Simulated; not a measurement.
# Rh8Ti8As8, r2SCAN: a self-consistent calculation at fixed positions

Program: an electronic-structure code (development build), plane waves with its own PAW datasets. The cell is strained, with displaced atoms. It was generated, and needn't be a real material.

## Input

Lengths are in Å, energies in eV and positions fractional. Keys for the starting density, mixing and convergence are left out.

```yaml
crystal:
  lattice:
    - [6.269745, 3.757234, -0.010645]
    - [-6.285092, 3.782707, -0.011391]
    - [0.000435, -0.021332, 7.272125]
  atoms:
    - { symbol: Rh, position: [0.051036, 0.186551, 0.070838] }
    - { symbol: Rh, position: [0.553319, 0.69885, 0.085129] }
    - { symbol: Rh, position: [0.702176, 0.057014, 0.565214] }
    - { symbol: Rh, position: [0.199629, 0.54536, 0.580296] }
    - { symbol: Rh, position: [0.797374, 0.436793, 0.432137] }
    - { symbol: Rh, position: [0.294325, 0.941941, 0.435801] }
    - { symbol: Rh, position: [0.440859, 0.285165, 0.927476] }
    - { symbol: Rh, position: [0.938267, 0.804287, 0.936475] }
    - { symbol: Ti, position: [0.112276, 0.139152, 0.681021] }
    - { symbol: Ti, position: [0.608648, 0.620506, 0.675247] }
    - { symbol: Ti, position: [0.639746, 0.111027, 0.189137] }
    - { symbol: Ti, position: [0.131957, 0.625199, 0.179532] }
    - { symbol: Ti, position: [0.835366, 0.382286, 0.832859] }
    - { symbol: Ti, position: [0.344894, 0.883254, 0.826166] }
    - { symbol: Ti, position: [0.390699, 0.362754, 0.324333] }
    - { symbol: Ti, position: [0.899427, 0.856706, 0.309514] }
    - { symbol: As, position: [0.243983, 0.008833, 0.124087] }
    - { symbol: As, position: [0.756525, 0.509254, 0.123036] }
    - { symbol: As, position: [0.495285, 0.219328, 0.625816] }
    - { symbol: As, position: [0.998514, 0.742034, 0.618895] }
    - { symbol: As, position: [0.990047, 0.246632, 0.387672] }
    - { symbol: As, position: [0.493372, 0.749422, 0.370916] }
    - { symbol: As, position: [0.245666, 0.492118, 0.882954] }
    - { symbol: As, position: [0.749465, 0.997939, 0.885514] }
kpoints:
  mp_grid: { grid: [3, 3, 3], shift: [0.0, 0.0, 0.0] }
magnetization:
  spin_polarized: false
scf:
  occupations: { method: fermi_dirac, width: 0.1179 }
  lower_state_search: "off"
hamiltonian:
  pseudopotentials: { kind: paw }
  xc: r2scan
basis:
  ecutwfc: 500
```

## Result

- Free energy: -110295.1139 eV per cell, -4595.6297 eV per atom (its zero depends on the PAW datasets)
- Energy extrapolated to zero smearing: -110294.9105 eV per cell
- Valence electrons: 352
- k-points at the start of the run: 14
- Spin: not polarised

Electrons near each atom are the smooth valence density's integral over a sphere (radii in Å: Rh 1.40, Ti 1.40, As 1.40). The spheres may overlap, only waves up to 11 Å⁻¹ are summed, and the values aren't ionic charges.

| Atom | Electrons |
|---|---|
| Rh 1 | 16.80 |
| Rh 2 | 16.83 |
| Rh 3 | 16.80 |
| Rh 4 | 16.73 |
| Rh 5 | 16.77 |
| Rh 6 | 16.83 |
| Rh 7 | 16.78 |
| Rh 8 | 16.81 |
| Ti 9 | 10.98 |
| Ti 10 | 10.87 |
| Ti 11 | 10.98 |
| Ti 12 | 10.99 |
| Ti 13 | 11.00 |
| Ti 14 | 10.98 |
| Ti 15 | 10.92 |
| Ti 16 | 11.05 |
| As 17 | 14.96 |
| As 18 | 14.88 |
| As 19 | 14.98 |
| As 20 | 14.77 |
| As 21 | 14.85 |
| As 22 | 14.89 |
| As 23 | 14.74 |
| As 24 | 14.76 |

Long-wave Fourier components of the smooth valence density, as the integral over the cell of the density times exp(-iG·r), in electrons:

| h k l | d, Å | Re | Im |
|---|---|---|---|
| 0 0 1 | 7.272 | 0.61 | -2.42 |
| 0 1 0 | 6.475 | 4.33 | -1.78 |
| 1 0 0 | 6.452 | 1.95 | 0.47 |
| 1 -1 0 | 6.277 | -0.52 | -4.84 |
| 0 1 -1 | 4.848 | -3.46 | 3.05 |
| 1 0 -1 | 4.838 | -1.31 | 1.35 |
| 0 1 1 | 4.824 | 6.74 | 1.27 |
| 1 0 1 | 4.814 | 4.44 | 0.09 |
| 1 -1 1 | 4.752 | 34.6 | -3.60 |
| 1 -1 -1 | 4.752 | 32.0 | 0.55 |
| 1 1 0 | 3.770 | 1.80 | 0.07 |
| 1 -2 0 | 3.665 | -0.10 | -3.40 |
| 2 -1 0 | 3.653 | 2.46 | -3.26 |
| 0 0 2 | 3.636 | 24.8 | -2.33 |

This state isn't known to be the ground state.
